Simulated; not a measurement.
# Er2As4Cu2, PBE: a self-consistent calculation at fixed positions

Program: an electronic-structure code (development build), plane waves with its own PAW datasets. The cell is strained, with displaced atoms. It was generated, and needn't be a real material.

## Input

Lengths are in Å, energies in eV and positions fractional. Keys for the starting density, mixing and convergence are left out.

```yaml
crystal:
  lattice:
    - [3.891565, 0.001222, -0.000797]
    - [0.001222, 3.889201, 0.001851]
    - [-0.002021, 0.004695, 9.868213]
  atoms:
    - { symbol: Er, position: [0.272674, 0.272954, 0.225116], spin: 3.0 }
    - { symbol: Er, position: [0.76754, 0.7791, 0.764262], spin: -3.0 }
    - { symbol: As, position: [0.740625, 0.252344, 0.998897] }
    - { symbol: As, position: [0.273926, 0.801012, 0.997101] }
    - { symbol: As, position: [0.716928, 0.743944, 0.332663] }
    - { symbol: As, position: [0.261019, 0.287096, 0.660594] }
    - { symbol: Cu, position: [0.731942, 0.228133, 0.51165], spin: 1.0 }
    - { symbol: Cu, position: [0.218323, 0.705045, 0.511816], spin: -1.0 }
kpoints:
  mp_grid: { grid: [5, 5, 2], shift: [0.5, 0.5, 0.0] }
magnetization:
  spin_polarized: true
scf:
  occupations: { method: fermi_dirac, width: 0.1494 }
hamiltonian:
  pseudopotentials: { kind: paw }
  xc: pbe
basis:
  ecutwfc: 420
```

## Result

- Free energy: -56854.9425 eV per cell, -7106.8678 eV per atom (its zero depends on the PAW datasets)
- Energy extrapolated to zero smearing: -56854.6653 eV per cell
- Valence electrons: 142
- k-points at the start of the run: 26
- Spin: collinear
- Total spin moment of the cell: about 0.0 μB

Electrons near each atom are the smooth valence density's integral over a sphere (radii in Å: Er 1.40, As 1.40, Cu 1.40). The spheres may overlap, only waves up to 11 Å⁻¹ are summed, and the values aren't ionic charges. The spin moments are the program's own, from other spheres that don't overlap.

| Atom | Electrons | Spin moment, μB |
|---|---|---|
| Er 1 | 20.00 | 2.60 |
| Er 2 | 19.99 | -2.60 |
| As 3 | 14.10 | -0.01 |
| As 4 | 14.10 | 0.01 |
| As 5 | 14.22 | 0.01 |
| As 6 | 14.43 | 0.00 |
| Cu 7 | 18.66 | 0.00 |
| Cu 8 | 18.75 | 0.00 |

Long-wave Fourier components of the smooth valence density, as the integral over the cell of the density times exp(-iG·r), in electrons:

| h k l | d, Å | Re | Im |
|---|---|---|---|
| 0 0 1 | 9.868 | -17.8 | 2.94 |
| 0 0 2 | 4.934 | 11.6 | -7.26 |
| 1 0 0 | 3.892 | -4.84 | 0.18 |
| 0 1 0 | 3.889 | -1.30 | -0.87 |
| 1 0 -1 | 3.621 | 10.2 | -6.14 |
| 1 0 1 | 3.620 | -14.8 | 4.84 |
| 0 1 1 | 3.619 | -5.49 | 2.37 |
| 0 1 -1 | 3.617 | 19.7 | -4.21 |
| 0 0 3 | 3.289 | 1.84 | 7.73 |
| 1 0 -2 | 3.056 | 25.5 | -0.37 |
| 0 1 2 | 3.056 | -23.4 | 1.09 |
| 1 0 2 | 3.055 | -23.7 | -1.40 |
| 0 1 -2 | 3.053 | 26.5 | -5.55 |
| 1 1 0 | 2.752 | -0.44 | 14.4 |

This state isn't known to be the ground state. An open f shell has many self-consistent states, and a run often ends in a higher one.
